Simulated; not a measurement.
# Mo2O8Cs4Na2, r2SCAN: a self-consistent calculation at fixed positions

Program: an electronic-structure code (development build), plane waves with its own PAW datasets. The cell is a known structure type with other elements put in, at an estimated volume. It was generated, and needn't be a real material.

## Input

Lengths are in Å, energies in eV and positions fractional. Keys for the starting density, mixing and convergence are left out.

```yaml
crystal:
  lattice:
    - [8.35330254, 0.0, 0.0]
    - [0.0, 6.21301074, 0.0]
    - [-0.28376769, 0.0, 6.10796598]
  atoms:
    - { symbol: Mo, position: [0.2422, 0.25, 0.2907] }
    - { symbol: Mo, position: [0.7578, 0.75, 0.7093] }
    - { symbol: O, position: [0.4471, 0.25, 0.3004] }
    - { symbol: O, position: [0.5529, 0.75, 0.6996] }
    - { symbol: Cs, position: [0.5038, 0.25, 0.7994] }
    - { symbol: Cs, position: [0.4962, 0.75, 0.2006] }
    - { symbol: O, position: [0.1756, 0.25, 0.5503] }
    - { symbol: O, position: [0.8244, 0.75, 0.4497] }
    - { symbol: Na, position: [0.0236, 0.25, 0.8673] }
    - { symbol: Na, position: [0.9764, 0.75, 0.1327] }
    - { symbol: O, position: [0.83, 0.529, 0.8486] }
    - { symbol: O, position: [0.17, 0.029, 0.1514] }
    - { symbol: O, position: [0.17, 0.471, 0.1514] }
    - { symbol: O, position: [0.83, 0.971, 0.8486] }
    - { symbol: Cs, position: [0.8149, 0.25, 0.3435] }
    - { symbol: Cs, position: [0.1851, 0.75, 0.6565] }
kpoints:
  mp_grid: { grid: [2, 3, 3], shift: [0.5, 0.0, 0.5] }
magnetization:
  spin_polarized: false
scf:
  occupations: { method: fermi_dirac }
  lower_state_search: "off"
hamiltonian:
  pseudopotentials: { kind: paw }
  xc: r2scan
basis:
  ecutwfc: 500
```

## Result

- Free energy: -40212.8213 eV per cell, -2513.3013 eV per atom (its zero depends on the PAW datasets)
- Energy extrapolated to zero smearing: -40212.6571 eV per cell
- Valence electrons: 130
- k-points at the start of the run: 6
- Spin: not polarised

Electrons near each atom are the smooth valence density's integral over a sphere (radii in Å: Mo 1.40, O 0.95, Cs 1.40, Na 1.40). The spheres may overlap, only waves up to 11 Å⁻¹ are summed, and the values aren't ionic charges.

| Atom | Electrons |
|---|---|
| Mo 1 | 15.38 |
| Mo 2 | 15.38 |
| O 3 | 5.84 |
| O 4 | 5.84 |
| Cs 5 | 6.71 |
| Cs 6 | 6.71 |
| O 7 | 5.86 |
| O 8 | 5.86 |
| Na 9 | 8.37 |
| Na 10 | 8.37 |
| O 11 | 5.85 |
| O 12 | 5.85 |
| O 13 | 5.85 |
| O 14 | 5.85 |
| Cs 15 | 6.70 |
| Cs 16 | 6.70 |

Long-wave Fourier components of the smooth valence density, as its integral over the cell times exp(-iG·r), in electrons:

| h k l | d, Å | Re | Im |
|---|---|---|---|
| 1 0 0 | 8.344 | 14.3 | 0.00 |
| 0 0 1 | 6.108 | 0.58 | 0.00 |
| 1 0 -1 | 5.041 | 35.6 | 0.00 |
| 1 1 0 | 4.983 | -30.0 | 0.00 |
| 1 -1 0 | 4.983 | 30.0 | 0.00 |
| 1 0 1 | 4.823 | -17.7 | 0.00 |
| 0 1 1 | 4.356 | -17.0 | 0.00 |
| 0 1 -1 | 4.356 | 17.0 | 0.00 |
| 2 0 0 | 4.172 | -11.4 | 0.00 |
| 1 1 -1 | 3.915 | -0.80 | 0.00 |
| 1 -1 -1 | 3.915 | 0.80 | 0.00 |
| 1 1 1 | 3.810 | 14.5 | 0.00 |
| 1 -1 1 | 3.810 | -14.5 | 0.00 |
| 2 0 -1 | 3.522 | 14.6 | 0.00 |

This state isn't known to be the ground state.
